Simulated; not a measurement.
# Cl8SbI3, r2SCAN: a self-consistent calculation at fixed positions

Program: an electronic-structure code (development build), plane waves with its own PAW datasets. The cell matches entry 7222890 of the Crystallography Open Database, at 1.018 times its volume per atom.

## Input

Lengths are in Å, energies in eV and positions fractional. Keys for the starting density, mixing and convergence are left out.

```yaml
crystal:
  lattice:
    - [7.068419, 0.0, 0.0]
    - [1.038405, 7.015117, 0.0]
    - [0.969491, 0.079848, 7.706357]
  atoms:
    - { symbol: Cl, position: [0.50023, 0.24321, 0.91687] }
    - { symbol: Cl, position: [0.49977, 0.75679, 0.08313] }
    - { symbol: Cl, position: [0.83411, 0.22296, 0.49312] }
    - { symbol: Cl, position: [0.16589, 0.77704, 0.50688] }
    - { symbol: Cl, position: [0.71984, 0.70372, 0.43366] }
    - { symbol: Cl, position: [0.28016, 0.29628, 0.56634] }
    - { symbol: Sb, position: [0.0, 0.5, 0.5] }
    - { symbol: I, position: [0.0, 0.0, 0.0] }
    - { symbol: I, position: [0.65577, 0.2333, 0.16952] }
    - { symbol: I, position: [0.34423, 0.7667, 0.83048] }
    - { symbol: Cl, position: [0.10925, 0.46646, 0.20112] }
    - { symbol: Cl, position: [0.89075, 0.53354, 0.79888] }
kpoints:
  mp_grid: { grid: [3, 3, 3], shift: [0.0, 0.5, 0.5] }
magnetization:
  spin_polarized: false
scf:
  occupations: { method: fermi_dirac }
  lower_state_search: "off"
hamiltonian:
  pseudopotentials: { kind: paw }
  xc: r2scan
basis:
  ecutwfc: 500
```

## Result

- Free energy: -37757.7585 eV per cell, -3146.4799 eV per atom (its zero depends on the PAW datasets)
- Energy extrapolated to zero smearing: -37757.7582 eV per cell
- Valence electrons: 122
- k-points at the start of the run: 14
- Spin: not polarised

Electrons near each atom are the smooth valence density's integral over a sphere (radii in Å: Cl 1.28, Sb 1.40, I 1.40). The spheres may overlap, only waves up to 11 Å⁻¹ are summed, and the values aren't ionic charges.

| Atom | Electrons |
|---|---|
| Cl 1 | 6.16 |
| Cl 2 | 6.16 |
| Cl 3 | 6.19 |
| Cl 4 | 6.19 |
| Cl 5 | 6.22 |
| Cl 6 | 6.22 |
| Sb 7 | 13.16 |
| I 8 | 14.97 |
| I 9 | 14.94 |
| I 10 | 14.94 |
| Cl 11 | 6.22 |
| Cl 12 | 6.22 |

Long-wave Fourier components of the smooth valence density, as the integral over the cell of the density times exp(-iG·r), in electrons:

| h k l | d, Å | Re | Im |
|---|---|---|---|
| 0 0 1 | 7.706 | 7.58 | 0.00 |
| 0 1 0 | 7.015 | -7.79 | 0.00 |
| 1 0 0 | 6.940 | 12.6 | 0.00 |
| 1 0 1 | 5.502 | 1.90 | 0.00 |
| 1 1 0 | 5.332 | 13.3 | 0.00 |
| 0 1 1 | 5.214 | 8.62 | 0.00 |
| 0 1 -1 | 5.161 | 42.0 | 0.00 |
| 1 0 -1 | 4.870 | -33.0 | 0.00 |
| 1 -1 0 | 4.612 | -25.6 | 0.00 |
| 1 1 1 | 4.610 | 41.7 | 0.00 |
| 1 1 -1 | 4.190 | 17.0 | 0.00 |
| 1 -1 1 | 4.094 | 10.4 | 0.00 |
| 0 0 2 | 3.853 | 21.8 | 0.00 |
| 1 -1 -1 | 3.834 | 7.27 | 0.00 |

This state isn't known to be the ground state.
